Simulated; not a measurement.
# Ag6Se4Rb2, PBE: a self-consistent calculation at fixed positions

Program: an electronic-structure code (development build), plane waves with its own PAW datasets. The cell is strained, with displaced atoms. It was generated, and needn't be a real material.

## Input

Lengths are in Å, energies in eV and positions fractional. Keys for the starting density, mixing and convergence are left out.

```yaml
crystal:
  lattice:
    - [-0.16067, 4.375626, -0.134171]
    - [8.081238, -2.491398, 0.198696]
    - [3.321442, 0.115527, -8.108806]
  atoms:
    - { symbol: Ag, position: [0.064543, 0.125884, 0.587759] }
    - { symbol: Ag, position: [0.921613, 0.886827, 0.385425] }
    - { symbol: Se, position: [0.549505, 0.052988, 0.741736] }
    - { symbol: Se, position: [0.514432, 0.98924, 0.219453] }
    - { symbol: Ag, position: [0.576518, 0.165466, 0.348736] }
    - { symbol: Ag, position: [0.412861, 0.806799, 0.634398] }
    - { symbol: Ag, position: [0.665611, 0.338239, 0.568368] }
    - { symbol: Ag, position: [0.36377, 0.62458, 0.465023] }
    - { symbol: Se, position: [0.205103, 0.413129, 0.299447] }
    - { symbol: Se, position: [0.815654, 0.595865, 0.704217] }
    - { symbol: Rb, position: [0.186742, 0.293962, 0.956069] }
    - { symbol: Rb, position: [0.811825, 0.731386, 0.025729] }
kpoints:
  mp_grid: { grid: [5, 3, 3], shift: [0.5, 0.5, 0.5] }
magnetization:
  spin_polarized: false
scf:
  occupations: { method: fermi_dirac }
  lower_state_search: "off"
hamiltonian:
  pseudopotentials: { kind: paw }
  xc: pbe
basis:
  ecutwfc: 420
```

## Result

- Free energy: -73956.1988 eV per cell, -6163.0166 eV per atom (its zero depends on the PAW datasets)
- Energy extrapolated to zero smearing: -73956.1963 eV per cell
- Valence electrons: 196
- k-points at the start of the run: 23
- Spin: not polarised

Electrons near each atom are the smooth valence density's integral over a sphere (radii in Å: Ag 1.40, Se 1.40, Rb 1.40). The spheres may overlap, only waves up to 11 Å⁻¹ are summed, and the values aren't ionic charges.

| Atom | Electrons |
|---|---|
| Ag 1 | 18.26 |
| Ag 2 | 18.15 |
| Se 3 | 15.44 |
| Se 4 | 15.47 |
| Ag 5 | 18.43 |
| Ag 6 | 18.27 |
| Ag 7 | 18.31 |
| Ag 8 | 18.19 |
| Se 9 | 15.01 |
| Se 10 | 15.04 |
| Rb 11 | 7.47 |
| Rb 12 | 7.46 |

Long-wave Fourier components of the smooth valence density, as its integral over the cell times exp(-iG·r), in electrons:

| h k l | d, Å | Re | Im |
|---|---|---|---|
| 0 0 1 | 8.152 | -76.0 | 1.15 |
| 0 1 0 | 7.430 | 20.0 | -5.19 |
| 0 1 1 | 6.889 | -10.5 | -4.45 |
| 0 1 -1 | 4.701 | 5.50 | 7.89 |
| 0 1 2 | 4.298 | -14.8 | 1.68 |
| 1 -1 0 | 4.291 | -14.4 | 7.96 |
| 1 0 0 | 4.085 | -28.5 | 6.44 |
| 0 0 2 | 4.076 | -10.4 | -8.69 |
| 0 2 1 | 3.974 | 26.5 | -3.56 |
| 1 0 1 | 3.904 | -1.30 | 1.64 |
| 1 -1 -1 | 3.874 | -9.67 | -1.23 |
| 1 -1 1 | 3.725 | 19.4 | -9.61 |
| 0 2 0 | 3.715 | 0.18 | -9.78 |
| 0 2 2 | 3.445 | -40.7 | 7.32 |

This state isn't known to be the ground state.
